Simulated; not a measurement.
# Cd2Mg2, a composed functional: a self-consistent calculation at fixed positions

Program: an electronic-structure code (development build), plane waves with its own PAW datasets. The cell matches entry 2310317 of the Crystallography Open Database, at 0.987 times its volume per atom.

## Input

Lengths are in Å, energies in eV and positions fractional. Keys for the starting density, mixing and convergence are left out.

```yaml
crystal:
  lattice:
    - [4.983558, 0.0, 0.0]
    - [0.0, 3.21321, 0.0]
    - [0.0, 0.0, 5.254287]
  atoms:
    - { symbol: Cd, position: [0.25, 0.0, 0.177] }
    - { symbol: Cd, position: [0.75, 0.0, 0.823] }
    - { symbol: Mg, position: [0.25, 0.5, 0.682] }
    - { symbol: Mg, position: [0.75, 0.5, 0.318] }
kpoints:
  mp_grid: { grid: [4, 6, 4], shift: [0.5, 0.5, 0.5] }
magnetization:
  spin_polarized: false
scf:
  occupations: { method: fermi_dirac, width: 0.1126 }
  lower_state_search: "off"
hamiltonian:
  pseudopotentials: { kind: paw }
  xc:
    exchange: { pbe: { weight: 1.0, kappa: 1.203, mu: 0.2106 } }
    correlation: pbesol
basis:
  ecutwfc: 420
```

## Result

- Free energy: -20375.9575 eV per cell, -5093.9894 eV per atom (its zero depends on the PAW datasets)
- Energy extrapolated to zero smearing: -20375.9281 eV per cell
- Valence electrons: 60
- k-points at the start of the run: 12
- Spin: not polarised

Electrons near each atom are the smooth valence density's integral over a sphere (radii in Å: Cd 1.40, Mg 1.40). The spheres may overlap, only waves up to 11 Å⁻¹ are summed, and the values aren't ionic charges.

| Atom | Electrons |
|---|---|
| Cd 1 | 18.81 |
| Cd 2 | 18.81 |
| Mg 3 | 8.89 |
| Mg 4 | 8.89 |

Long-wave Fourier components of the smooth valence density, as its integral over the cell times exp(-iG·r), in electrons:

| h k l | d, Å | Re | Im |
|---|---|---|---|
| 0 0 1 | 5.254 | 8.17 | 0.00 |
| 1 0 1 | 3.616 | -13.1 | 0.00 |
| 1 0 -1 | 3.616 | 13.1 | 0.00 |
| 0 1 0 | 3.213 | 13.6 | 0.00 |
| 0 1 1 | 2.741 | 16.8 | 0.00 |
| 0 1 -1 | 2.741 | 16.8 | 0.00 |
| 0 0 2 | 2.627 | -23.5 | 0.00 |
| 2 0 0 | 2.492 | -36.1 | 0.00 |
| 1 1 1 | 2.402 | -31.6 | 0.00 |
| 1 1 -1 | 2.402 | 31.6 | 0.00 |
| 1 -1 1 | 2.402 | -31.6 | 0.00 |
| 1 -1 -1 | 2.402 | 31.6 | 0.00 |
| 1 0 2 | 2.324 | -26.6 | 0.00 |
| 1 0 -2 | 2.324 | 26.6 | 0.00 |

This state isn't known to be the ground state.
